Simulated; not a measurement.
# PaNa3F8, r2SCAN: a self-consistent calculation at fixed positions

Program: an electronic-structure code (development build), plane waves with its own PAW datasets. The cell is strained, with displaced atoms. It was generated, and needn't be a real material.

## Input

Lengths are in Å, energies in eV and positions fractional. Keys for the starting density, mixing and convergence are left out.

```yaml
crystal:
  lattice:
    - [-0.01402, 5.571693, -0.003571]
    - [5.570014, -0.01402, -0.032623]
    - [2.810573, 2.782402, -5.56162]
  atoms:
    - { symbol: Pa, position: [0.002376, 0.969732, 0.007675] }
    - { symbol: Na, position: [0.748955, 0.265043, 0.517889] }
    - { symbol: Na, position: [0.212753, 0.764162, 0.480435] }
    - { symbol: F, position: [0.316538, 0.330526, 0.789057] }
    - { symbol: F, position: [0.342415, 0.861104, 0.783239] }
    - { symbol: F, position: [0.877293, 0.878291, 0.76707] }
    - { symbol: F, position: [0.891838, 0.372622, 0.788939] }
    - { symbol: F, position: [0.652031, 0.123983, 0.219286] }
    - { symbol: F, position: [0.665023, 0.666369, 0.190275] }
    - { symbol: F, position: [0.117299, 0.62715, 0.243685] }
    - { symbol: F, position: [0.129332, 0.121845, 0.221763] }
    - { symbol: Na, position: [0.512189, 0.503432, 0.003869] }
kpoints:
  mp_grid: { grid: [4, 4, 3], shift: [0.5, 0.5, 0.0] }
magnetization:
  spin_polarized: false
scf:
  occupations: { method: fermi_dirac, width: 0.012 }
  lower_state_search: "off"
hamiltonian:
  pseudopotentials: { kind: paw }
  xc: r2scan
basis:
  ecutwfc: 500
```

## Result

- Free energy: -24620.5287 eV per cell, -2051.7107 eV per atom (its zero depends on the PAW datasets)
- Energy extrapolated to zero smearing: -24620.5287 eV per cell
- Valence electrons: 96
- k-points at the start of the run: 24
- Spin: not polarised

Electrons near each atom are the smooth valence density's integral over a sphere (radii in Å: Pa 1.40, Na 1.40, F 0.96). The spheres may overlap, only waves up to 11 Å⁻¹ are summed, and the values aren't ionic charges.

| Atom | Electrons |
|---|---|
| Pa 1 | 9.71 |
| Na 2 | 8.21 |
| Na 3 | 8.31 |
| F 4 | 6.75 |
| F 5 | 6.75 |
| F 6 | 6.75 |
| F 7 | 6.74 |
| F 8 | 6.72 |
| F 9 | 6.79 |
| F 10 | 6.76 |
| F 11 | 6.74 |
| Na 12 | 8.34 |

Long-wave Fourier components of the smooth valence density, as its integral over the cell times exp(-iG·r), in electrons:

| h k l | d, Å | Re | Im |
|---|---|---|---|
| 0 0 1 | 5.543 | 11.6 | -0.55 |
| 0 1 1 | 5.000 | 3.75 | 0.52 |
| 1 0 1 | 4.981 | 0.36 | 1.90 |
| 1 0 0 | 4.976 | 8.12 | -0.27 |
| 0 1 0 | 4.954 | 3.06 | 1.96 |
| 1 -1 0 | 3.949 | -0.31 | -3.77 |
| 1 1 1 | 3.929 | 0.01 | -3.18 |
| 1 -1 -1 | 3.228 | 26.8 | 1.63 |
| 1 1 2 | 3.220 | 26.8 | -1.16 |
| 1 -1 1 | 3.205 | 26.0 | 1.77 |
| 1 1 0 | 3.192 | 21.2 | 0.39 |
| 0 1 2 | 3.096 | -5.66 | -0.34 |
| 1 0 2 | 3.082 | 2.11 | 4.62 |
| 1 0 -1 | 3.078 | -5.84 | 0.46 |

This state isn't known to be the ground state.
